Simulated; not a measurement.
# Rh3Cr3As3, r2SCAN +U: a self-consistent calculation at fixed positions

Program: an electronic-structure code (development build), plane waves with its own PAW datasets. The cell is disordered. It was generated, and needn't be a real material.

## Input

Lengths are in Å, energies in eV and positions fractional. Keys for the starting density, mixing and convergence are left out.

```yaml
crystal:
  lattice:
    - [5.411291, -0.645404, -0.504433]
    - [-0.428877, 4.671997, 0.718297]
    - [1.333461, 0.112558, 5.619058]
  atoms:
    - { symbol: Rh, position: [0.580742, 0.644169, 0.834232] }
    - { symbol: Rh, position: [0.567155, 0.767986, 0.266975] }
    - { symbol: Rh, position: [0.180745, 0.543029, 0.622529] }
    - { symbol: Cr, position: [0.43317, 0.204955, 0.430509] }
    - { symbol: Cr, position: [0.050281, 0.889593, 0.291588] }
    - { symbol: Cr, position: [0.821641, 0.250396, 0.978436] }
    - { symbol: As, position: [0.82623, 0.137646, 0.57159] }
    - { symbol: As, position: [0.090427, 0.919687, 0.856727] }
    - { symbol: As, position: [0.178918, 0.451413, 0.174581] }
kpoints:
  mp_grid: { grid: [4, 4, 3], shift: [0.0, 0.0, 0.0] }
magnetization:
  spin_polarized: false
scf:
  occupations: { method: fermi_dirac }
  lower_state_search: "off"
hamiltonian:
  pseudopotentials: { kind: paw }
  xc: r2scan
  hubbard:
    projectors: atomic
    sites:
      - { species: Cr, l: d, u: 1.89, j: 0.57 }
      - { species: Rh, l: d, u: 1.81, j: 0.82 }
basis:
  ecutwfc: 500
```

## Result

- Free energy: -43977.3881 eV per cell, -4886.3765 eV per atom (its zero depends on the PAW datasets)
- Energy extrapolated to zero smearing: -43977.2194 eV per cell
- Valence electrons: 138
- k-points at the start of the run: 26
- Spin: not polarised

Electrons near each atom are the smooth valence density's integral over a sphere (radii in Å: Rh 1.40, Cr 1.40, As 1.40). The spheres may overlap, only waves up to 11 Å⁻¹ are summed, and the values aren't ionic charges.

| Atom | Electrons |
|---|---|
| Rh 1 | 16.23 |
| Rh 2 | 16.39 |
| Rh 3 | 16.52 |
| Cr 4 | 13.38 |
| Cr 5 | 13.55 |
| Cr 6 | 13.40 |
| As 7 | 14.39 |
| As 8 | 14.21 |
| As 9 | 14.43 |

Eigenvalues of the Hubbard occupation matrices (for one spin):

- Rh 1 4d: 0.86 0.87 0.88 0.91 0.92
- Rh 2 4d: 0.86 0.88 0.88 0.89 0.91
- Rh 3 4d: 0.86 0.87 0.88 0.91 0.93
- Cr 4 3d: 0.39 0.54 0.63 0.69 0.75
- Cr 5 3d: 0.46 0.52 0.65 0.70 0.76
- Cr 6 3d: 0.42 0.48 0.60 0.74 0.76

Long-wave Fourier components of the smooth valence density, as its integral over the cell times exp(-iG·r), in electrons:

| h k l | d, Å | Re | Im |
|---|---|---|---|
| 0 0 1 | 5.627 | -4.52 | -2.78 |
| 1 0 0 | 5.258 | 8.28 | -5.09 |
| 0 1 0 | 4.554 | -1.10 | 5.83 |
| 1 0 1 | 4.227 | -1.25 | 14.2 |
| 1 -1 0 | 3.953 | 4.48 | 23.9 |
| 0 1 1 | 3.903 | -4.02 | 2.78 |
| 1 0 -1 | 3.546 | 13.1 | 1.33 |
| 1 -1 -1 | 3.276 | 4.59 | 3.16 |
| 0 1 -1 | 3.262 | -6.76 | 11.8 |
| 1 -1 1 | 3.195 | 5.32 | -2.52 |
| 1 1 0 | 3.089 | 18.8 | 6.19 |
| 1 1 1 | 3.010 | 14.1 | -3.41 |
| 0 0 2 | 2.814 | -9.78 | 8.62 |
| 1 0 2 | 2.683 | -4.36 | -1.12 |

This state isn't known to be the ground state.
